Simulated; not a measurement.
# Ti2Sc2O4, r2SCAN: a self-consistent calculation at fixed positions

Program: an electronic-structure code (development build), plane waves with its own PAW datasets. The cell is a known structure type with other elements put in, at an estimated volume. It was generated, and needn't be a real material.

## Input

Lengths are in Å, energies in eV and positions fractional. Keys for the starting density, mixing and convergence are left out.

```yaml
crystal:
  lattice:
    - [3.30087592, 0.0, 0.0]
    - [1.65038668, 2.85873375, 0.0]
    - [0.0, 0.0, 11.70834783]
  atoms:
    - { symbol: Ti, position: [0.6666, 0.6667, 0.25] }
    - { symbol: Ti, position: [0.3333, 0.3333, 0.75] }
    - { symbol: Sc, position: [0.0, 0.0, 0.0] }
    - { symbol: Sc, position: [0.0, 0.0, 0.5] }
    - { symbol: O, position: [0.6666, 0.6667, 0.08943] }
    - { symbol: O, position: [0.3333, 0.3333, 0.58943] }
    - { symbol: O, position: [0.6666, 0.6667, 0.41057] }
    - { symbol: O, position: [0.3333, 0.3334, 0.91057] }
kpoints:
  mp_grid: { grid: [6, 6, 2], shift: [0.0, 0.0, 0.0] }
magnetization:
  spin_polarized: false
scf:
  occupations: { method: gaussian, width: 0.2978 }
  lower_state_search: "off"
hamiltonian:
  pseudopotentials: { kind: paw }
  xc: r2scan
basis:
  ecutwfc: 500
```

## Result

- Free energy: -11577.0478 eV per cell, -1447.1310 eV per atom (its zero depends on the PAW datasets)
- Energy extrapolated to zero smearing: -11576.9108 eV per cell
- Valence electrons: 70
- k-points at the start of the run: 40
- Spin: not polarised

Electrons near each atom are the smooth valence density's integral over a sphere (radii in Å: Ti 1.40, Sc 1.40, O 0.95). The spheres may overlap, only waves up to 11 Å⁻¹ are summed, and the values aren't ionic charges.

| Atom | Electrons |
|---|---|
| Ti 1 | 11.27 |
| Ti 2 | 11.27 |
| Sc 3 | 9.77 |
| Sc 4 | 9.77 |
| O 5 | 5.81 |
| O 6 | 5.81 |
| O 7 | 5.81 |
| O 8 | 5.81 |

Long-wave Fourier components of the smooth valence density, as its integral over the cell times exp(-iG·r), in electrons:

| h k l | d, Å | Re | Im |
|---|---|---|---|
| 0 0 2 | 5.854 | 7.29 | 0.00 |
| 0 0 4 | 2.927 | 15.7 | 0.00 |
| 0 1 0 | 2.859 | -3.60 | 0.00 |
| 1 0 0 | 2.859 | -3.61 | 0.00 |
| 1 1 0 | 2.859 | -3.60 | 0.00 |
| 0 1 1 | 2.777 | 19.6 | 0.00 |
| 0 1 -1 | 2.777 | -19.6 | 0.00 |
| 1 0 1 | 2.777 | 19.6 | 0.01 |
| 1 0 -1 | 2.777 | -19.6 | -0.01 |
| 1 1 1 | 2.777 | -19.6 | 0.00 |
| 1 1 -1 | 2.777 | 19.6 | 0.01 |
| 0 1 2 | 2.569 | 13.6 | 0.00 |
| 0 1 -2 | 2.569 | 13.7 | 0.00 |
| 1 0 2 | 2.569 | 13.7 | 0.00 |

This state isn't known to be the ground state.
